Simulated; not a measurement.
# Ho4In2Ge4, PBE: a self-consistent calculation at fixed positions

Program: an electronic-structure code (development build), plane waves with its own PAW datasets. The cell is a known structure type with other elements put in, then strained and with its atoms displaced. It was generated, and needn't be a real material.

## Input

Lengths are in Å, energies in eV and positions fractional. Keys for the starting density, mixing and convergence are left out.

```yaml
crystal:
  lattice:
    - [7.309334, 0.005503, -0.01367]
    - [0.005503, 7.030944, 0.026303]
    - [-0.007812, 0.015031, 4.169329]
  atoms:
    - { symbol: Ho, position: [0.189553, 0.682381, 0.481932] }
    - { symbol: Ho, position: [0.341838, 0.181153, 0.510516] }
    - { symbol: Ho, position: [0.825884, 0.311034, 0.480141] }
    - { symbol: Ho, position: [0.668025, 0.818282, 0.481298] }
    - { symbol: In, position: [0.003175, 0.987586, 0.007933] }
    - { symbol: In, position: [0.496124, 0.495509, 0.98419] }
    - { symbol: Ge, position: [0.376116, 0.874678, 0.012167] }
    - { symbol: Ge, position: [0.127195, 0.377582, 0.987537] }
    - { symbol: Ge, position: [0.634208, 0.103288, 0.003553] }
    - { symbol: Ge, position: [0.880576, 0.613903, 0.002537] }
kpoints:
  mp_grid: { grid: [3, 3, 4], shift: [0.0, 0.0, 0.5] }
magnetization:
  spin_polarized: false
scf:
  occupations: { method: fermi_dirac }
  lower_state_search: "off"
hamiltonian:
  pseudopotentials: { kind: paw }
  xc: pbe
basis:
  ecutwfc: 420
```

## Result

- Free energy: -73649.8511 eV per cell, -7364.9851 eV per atom (its zero depends on the PAW datasets)
- Energy extrapolated to zero smearing: -73648.5135 eV per cell
- Valence electrons: 166
- k-points at the start of the run: 18
- Spin: not polarised

Electrons near each atom are the smooth valence density's integral over a sphere (radii in Å: Ho 1.40, In 1.40, Ge 1.40). The spheres may overlap, only waves up to 11 Å⁻¹ are summed, and the values aren't ionic charges.

| Atom | Electrons |
|---|---|
| Ho 1 | 19.07 |
| Ho 2 | 19.03 |
| Ho 3 | 19.04 |
| Ho 4 | 19.04 |
| In 5 | 11.51 |
| In 6 | 11.52 |
| Ge 7 | 13.21 |
| Ge 8 | 13.13 |
| Ge 9 | 13.19 |
| Ge 10 | 13.13 |

Long-wave Fourier components of the smooth valence density, as its integral over the cell times exp(-iG·r), in electrons:

| h k l | d, Å | Re | Im |
|---|---|---|---|
| 1 0 0 | 7.309 | -3.33 | -0.55 |
| 0 1 0 | 7.031 | 1.28 | 1.14 |
| 1 1 0 | 5.071 | -15.5 | 1.44 |
| 1 -1 0 | 5.063 | -19.7 | 3.24 |
| 0 0 1 | 4.169 | -0.70 | -4.69 |
| 2 0 0 | 3.655 | -17.0 | 2.93 |
| 1 0 -1 | 3.627 | 0.95 | 1.26 |
| 1 0 1 | 3.616 | 6.61 | -1.32 |
| 0 1 1 | 3.598 | 3.10 | -0.06 |
| 0 1 -1 | 3.575 | -3.99 | 2.83 |
| 0 2 0 | 3.515 | -18.5 | 1.40 |
| 2 1 0 | 3.245 | 16.4 | -3.22 |
| 2 -1 0 | 3.241 | -15.0 | -0.54 |
| 1 -1 -1 | 3.231 | 5.83 | -4.47 |

This state isn't known to be the ground state.
